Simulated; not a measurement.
# La2O8Br2Ni2Cu4, PBE: a self-consistent calculation at fixed positions

Program: an electronic-structure code (development build), plane waves with its own PAW datasets. The cell is a stack of two films. It was generated, and needn't be a real material.

## Input

Lengths are in Å, energies in eV and positions fractional. Keys for the starting density, mixing and convergence are left out.

```yaml
crystal:
  lattice:
    - [3.675401, 0.000399, -0.00041]
    - [-0.000442, -4.064971, 0.002266]
    - [-0.001878, -0.009377, 16.82029]
  atoms:
    - { symbol: La, position: [0.456417, 0.711136, 0.333203] }
    - { symbol: La, position: [0.965043, 0.23252, 0.17202] }
    - { symbol: O, position: [0.952044, 0.737325, 0.256797] }
    - { symbol: O, position: [0.435107, 0.213144, 0.251968] }
    - { symbol: Br, position: [0.4671, 0.723218, 0.060937] }
    - { symbol: Br, position: [0.973969, 0.222873, 0.435378] }
    - { symbol: Ni, position: [0.986544, 0.376379, 0.631178] }
    - { symbol: Ni, position: [0.314635, 0.8631, 0.863587] }
    - { symbol: Cu, position: [0.468084, 0.852228, 0.551697] }
    - { symbol: Cu, position: [0.480212, 0.84991, 0.706663] }
    - { symbol: Cu, position: [0.863892, 0.343513, 0.786036] }
    - { symbol: Cu, position: [0.857997, 0.352866, 0.942613] }
    - { symbol: O, position: [0.106519, 0.868908, 0.629084] }
    - { symbol: O, position: [0.213349, 0.355736, 0.86518] }
    - { symbol: O, position: [0.543988, 0.35373, 0.552568] }
    - { symbol: O, position: [0.514424, 0.360717, 0.703885] }
    - { symbol: O, position: [0.793859, 0.874048, 0.789926] }
    - { symbol: O, position: [0.800525, 0.857221, 0.948324] }
kpoints:
  mp_grid: { grid: [5, 5, 1], shift: [0.0, 0.5, 0.5] }
magnetization:
  spin_polarized: false
scf:
  occupations: { method: fermi_dirac }
  lower_state_search: "off"
hamiltonian:
  pseudopotentials: { kind: paw }
  xc: pbe
basis:
  ecutwfc: 420
```

## Result

- Free energy: -60784.4964 eV per cell, -3376.9165 eV per atom (its zero depends on the PAW datasets)
- Energy extrapolated to zero smearing: -60784.2680 eV per cell
- Valence electrons: 196
- k-points at the start of the run: 13
- Spin: not polarised

Electrons near each atom are the smooth valence density's integral over a sphere (radii in Å: La 1.40, O 0.95, Br 1.40, Ni 1.38, Cu 1.40). The spheres may overlap, only waves up to 11 Å⁻¹ are summed, and the values aren't ionic charges.

| Atom | Electrons |
|---|---|
| La 1 | 8.36 |
| La 2 | 8.30 |
| O 3 | 5.74 |
| O 4 | 5.73 |
| Br 5 | 6.10 |
| Br 6 | 6.13 |
| Ni 7 | 17.48 |
| Ni 8 | 17.39 |
| Cu 9 | 18.75 |
| Cu 10 | 19.32 |
| Cu 11 | 19.29 |
| Cu 12 | 18.79 |
| O 13 | 5.65 |
| O 14 | 5.67 |
| O 15 | 5.51 |
| O 16 | 5.62 |
| O 17 | 5.64 |
| O 18 | 5.51 |

Long-wave Fourier components of the smooth valence density, as its integral over the cell times exp(-iG·r), in electrons:

| h k l | d, Å | Re | Im |
|---|---|---|---|
| 0 0 1 | 16.820 | -2.45 | 64.0 |
| 0 0 2 | 8.410 | -22.1 | 0.14 |
| 0 0 3 | 5.607 | 0.70 | 33.7 |
| 0 0 4 | 4.205 | -3.41 | -1.10 |
| 0 1 0 | 4.065 | 0.28 | -0.11 |
| 0 1 1 | 3.952 | -5.53 | -9.58 |
| 0 1 -1 | 3.950 | -6.39 | -9.58 |
| 1 0 0 | 3.675 | -3.43 | 9.06 |
| 0 1 2 | 3.662 | 1.29 | 0.92 |
| 0 1 -2 | 3.658 | -2.87 | 1.88 |
| 1 0 -1 | 3.591 | 25.6 | 12.1 |
| 1 0 1 | 3.591 | 14.5 | 9.60 |
| 1 0 -2 | 3.368 | 1.21 | -8.36 |
| 1 0 2 | 3.368 | -4.24 | 10.2 |

This state isn't known to be the ground state.
